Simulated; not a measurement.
# S4GeHgCu2, PBE: a self-consistent calculation at fixed positions

Program: an electronic-structure code (development build), plane waves with its own PAW datasets. The cell is strained, with displaced atoms. It was generated, and needn't be a real material.

## Input

Lengths are in Å, energies in eV and positions fractional. Keys for the starting density, mixing and convergence are left out.

```yaml
crystal:
  lattice:
    - [-0.042784, 5.438894, -0.044531]
    - [5.380098, -0.042784, 0.059373]
    - [2.611623, 2.740831, -5.170067]
  atoms:
    - { symbol: S, position: [0.377487, 0.401901, 0.73987] }
    - { symbol: S, position: [0.62323, 0.12596, 0.258154] }
    - { symbol: S, position: [0.84821, 0.858895, 0.742607] }
    - { symbol: S, position: [0.145537, 0.612199, 0.248391] }
    - { symbol: Ge, position: [0.530753, 0.532539, 0.977203] }
    - { symbol: Hg, position: [0.985569, 0.047705, 0.006818] }
    - { symbol: Cu, position: [0.794009, 0.256432, 0.495268] }
    - { symbol: Cu, position: [0.260429, 0.744862, 0.507248] }
kpoints:
  mp_grid: { grid: [4, 4, 4], shift: [0.0, 0.0, 0.0] }
magnetization:
  spin_polarized: false
scf:
  occupations: { method: fermi_dirac, width: 0.0766 }
  lower_state_search: "off"
hamiltonian:
  pseudopotentials: { kind: paw }
  xc: pbe
basis:
  ecutwfc: 420
```

## Result

- Free energy: -34967.2315 eV per cell, -4370.9039 eV per atom (its zero depends on the PAW datasets)
- Energy extrapolated to zero smearing: -34967.2303 eV per cell
- Valence electrons: 96
- k-points at the start of the run: 36
- Spin: not polarised

Electrons near each atom are the smooth valence density's integral over a sphere (radii in Å: S 1.32, Ge 1.40, Hg 1.40, Cu 1.40). The spheres may overlap, only waves up to 11 Å⁻¹ are summed, and the values aren't ionic charges.

| Atom | Electrons |
|---|---|
| S 1 | 5.60 |
| S 2 | 5.72 |
| S 3 | 5.75 |
| S 4 | 5.50 |
| Ge 5 | 13.49 |
| Hg 6 | 19.00 |
| Cu 7 | 18.81 |
| Cu 8 | 18.85 |

Long-wave Fourier components of the smooth valence density, as its integral over the cell times exp(-iG·r), in electrons:

| h k l | d, Å | Re | Im |
|---|---|---|---|
| 0 0 1 | 5.176 | -6.45 | 1.22 |
| 1 0 1 | 4.846 | 1.71 | 1.44 |
| 0 1 0 | 4.816 | 1.82 | -1.84 |
| 1 0 0 | 4.782 | 7.19 | 3.20 |
| 0 1 1 | 4.731 | 2.40 | -5.07 |
| 1 -1 0 | 3.854 | -7.09 | 12.6 |
| 1 1 1 | 3.795 | -6.49 | -1.56 |
| 1 -1 1 | 3.132 | 50.8 | 11.9 |
| 1 1 0 | 3.066 | 49.8 | -0.72 |
| 1 1 2 | 3.054 | 50.9 | -20.9 |
| 1 -1 -1 | 3.052 | 49.7 | -11.3 |
| 1 0 2 | 2.935 | 4.04 | -1.18 |
| 0 1 -1 | 2.934 | 5.80 | 0.57 |
| 1 0 -1 | 2.893 | -0.14 | 5.40 |

This state isn't known to be the ground state.
